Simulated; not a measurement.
# S4GeHgCu2, r2SCAN: a self-consistent calculation at fixed positions

Program: an electronic-structure code (development build), plane waves with its own PAW datasets. The cell is strained, with displaced atoms. It was generated, and needn't be a real material.

## Input

Lengths are in Å, energies in eV and positions fractional. Keys for the starting density, mixing and convergence are left out.

```yaml
crystal:
  lattice:
    - [-0.055724, 5.390061, -0.067455]
    - [5.30144, -0.055724, -0.02109]
    - [2.643117, 2.731966, -5.12771]
  atoms:
    - { symbol: S, position: [0.422986, 0.407495, 0.71369] }
    - { symbol: S, position: [0.580066, 0.095795, 0.283199] }
    - { symbol: S, position: [0.848076, 0.83732, 0.76007] }
    - { symbol: S, position: [0.144723, 0.59945, 0.265969] }
    - { symbol: Ge, position: [0.5021, 0.524197, 0.972865] }
    - { symbol: Hg, position: [0.997247, 0.986034, 0.000192] }
    - { symbol: Cu, position: [0.718449, 0.252371, 0.51994] }
    - { symbol: Cu, position: [0.233128, 0.750598, 0.542291] }
kpoints:
  mp_grid: { grid: [4, 4, 4], shift: [0.5, 0.5, 0.5] }
magnetization:
  spin_polarized: false
scf:
  occupations: { method: fermi_dirac, width: 0.0168 }
  lower_state_search: "off"
hamiltonian:
  pseudopotentials: { kind: paw }
  xc: r2scan
basis:
  ecutwfc: 500
```

## Result

- Free energy: -35017.6384 eV per cell, -4377.2048 eV per atom (its zero depends on the PAW datasets)
- Energy extrapolated to zero smearing: -35017.6384 eV per cell
- Valence electrons: 96
- k-points at the start of the run: 32
- Spin: not polarised

Electrons near each atom are the smooth valence density's integral over a sphere (radii in Å: S 1.32, Ge 1.40, Hg 1.40, Cu 1.40). The spheres may overlap, only waves up to 11 Å⁻¹ are summed, and the values aren't ionic charges.

| Atom | Electrons |
|---|---|
| S 1 | 5.84 |
| S 2 | 5.59 |
| S 3 | 5.91 |
| S 4 | 5.52 |
| Ge 5 | 13.61 |
| Hg 6 | 18.77 |
| Cu 7 | 19.04 |
| Cu 8 | 19.20 |

Long-wave Fourier components of the smooth valence density, as the integral over the cell of the density times exp(-iG·r), in electrons:

| h k l | d, Å | Re | Im |
|---|---|---|---|
| 0 0 1 | 5.082 | -7.23 | 8.53 |
| 1 0 1 | 4.811 | 7.33 | -1.31 |
| 0 1 1 | 4.716 | 1.72 | 1.36 |
| 1 0 0 | 4.711 | 0.56 | 0.40 |
| 0 1 0 | 4.684 | 3.17 | 4.53 |
| 1 -1 0 | 3.819 | -6.09 | -4.64 |
| 1 1 1 | 3.740 | -6.22 | 3.68 |
| 1 -1 1 | 3.071 | 52.5 | 11.7 |
| 1 1 2 | 3.046 | 50.4 | -14.8 |
| 1 -1 -1 | 3.036 | 49.1 | -1.33 |
| 1 1 0 | 2.979 | 49.5 | 13.4 |
| 1 0 2 | 2.901 | -1.73 | -1.18 |
| 0 1 2 | 2.866 | 6.51 | -1.74 |
| 0 1 -1 | 2.844 | 6.22 | 5.71 |

This state isn't known to be the ground state.
